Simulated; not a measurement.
# Tl3AsSe3, r2SCAN with spin-orbit coupling: a self-consistent calculation at fixed positions

Program: an electronic-structure code (development build), plane waves with its own PAW datasets. The cell is a known structure type with other elements put in, at an estimated volume. It was generated, and needn't be a real material.

## Input

Lengths are in Å, energies in eV and positions fractional. Keys for the starting density, mixing and convergence are left out.

```yaml
crystal:
  lattice:
    - [6.09075, 0.0, 0.0]
    - [-1.665549, 5.858595, 0.0]
    - [-1.665549, -2.205049, 5.427793]
  atoms:
    - { symbol: Tl, position: [0.9957, 0.9957, 0.6088] }
    - { symbol: Tl, position: [0.6088, 0.9957, 0.9957] }
    - { symbol: Tl, position: [0.9957, 0.6088, 0.9957] }
    - { symbol: As, position: [0.4458, 0.4458, 0.4458] }
    - { symbol: Se, position: [0.431, 0.431, 0.067] }
    - { symbol: Se, position: [0.067, 0.431, 0.431] }
    - { symbol: Se, position: [0.431, 0.067, 0.431] }
kpoints:
  mp_grid: { grid: [4, 4, 4], shift: [0.0, 0.0, 0.0] }
magnetization:
  noncollinear: true
  spin_orbit: true
scf:
  occupations: { method: fermi_dirac }
hamiltonian:
  pseudopotentials: { kind: paw_fr }
  xc: r2scan
basis:
  ecutwfc: 500
```

## Result

- Free energy: -55565.0640 eV per cell, -7937.8663 eV per atom (its zero depends on the PAW datasets)
- Energy extrapolated to zero smearing: -55565.0629 eV per cell
- Valence electrons: 102
- k-points at the start of the run: 13
- Spin: spinor wavefunctions, with every site's spin moment under 0.01 μB

Electrons near each atom are the smooth valence density's integral over a sphere (radii in Å: Tl 1.40, As 1.40, Se 1.40). The spheres may overlap, only waves up to 11 Å⁻¹ are summed, and the values aren't ionic charges.

| Atom | Electrons |
|---|---|
| Tl 1 | 11.19 |
| Tl 2 | 11.19 |
| Tl 3 | 11.19 |
| As 4 | 14.39 |
| Se 5 | 15.11 |
| Se 6 | 15.11 |
| Se 7 | 15.11 |

Long-wave Fourier components of the smooth valence density, as its integral over the cell times exp(-iG·r), in electrons:

| h k l | d, Å | Re | Im |
|---|---|---|---|
| 1 0 0 | 5.428 | -12.2 | -14.7 |
| 0 0 1 | 5.428 | -12.2 | -14.7 |
| 0 1 0 | 5.428 | -12.2 | -14.7 |
| 1 0 -1 | 4.860 | 3.17 | 0.00 |
| 0 1 -1 | 4.860 | 3.17 | 0.00 |
| 1 -1 0 | 4.860 | 3.17 | 0.00 |
| 1 1 -1 | 3.621 | -3.71 | 2.91 |
| 1 -1 1 | 3.621 | -3.71 | 2.91 |
| 1 -1 -1 | 3.621 | -3.71 | -2.91 |
| 1 0 1 | 3.271 | -11.9 | 24.6 |
| 0 1 1 | 3.271 | -11.9 | 24.6 |
| 1 1 0 | 3.271 | -11.9 | 24.6 |
| 1 0 -2 | 2.904 | -16.2 | -1.93 |
| 2 0 -1 | 2.904 | -16.2 | 1.93 |

This state isn't known to be the ground state.
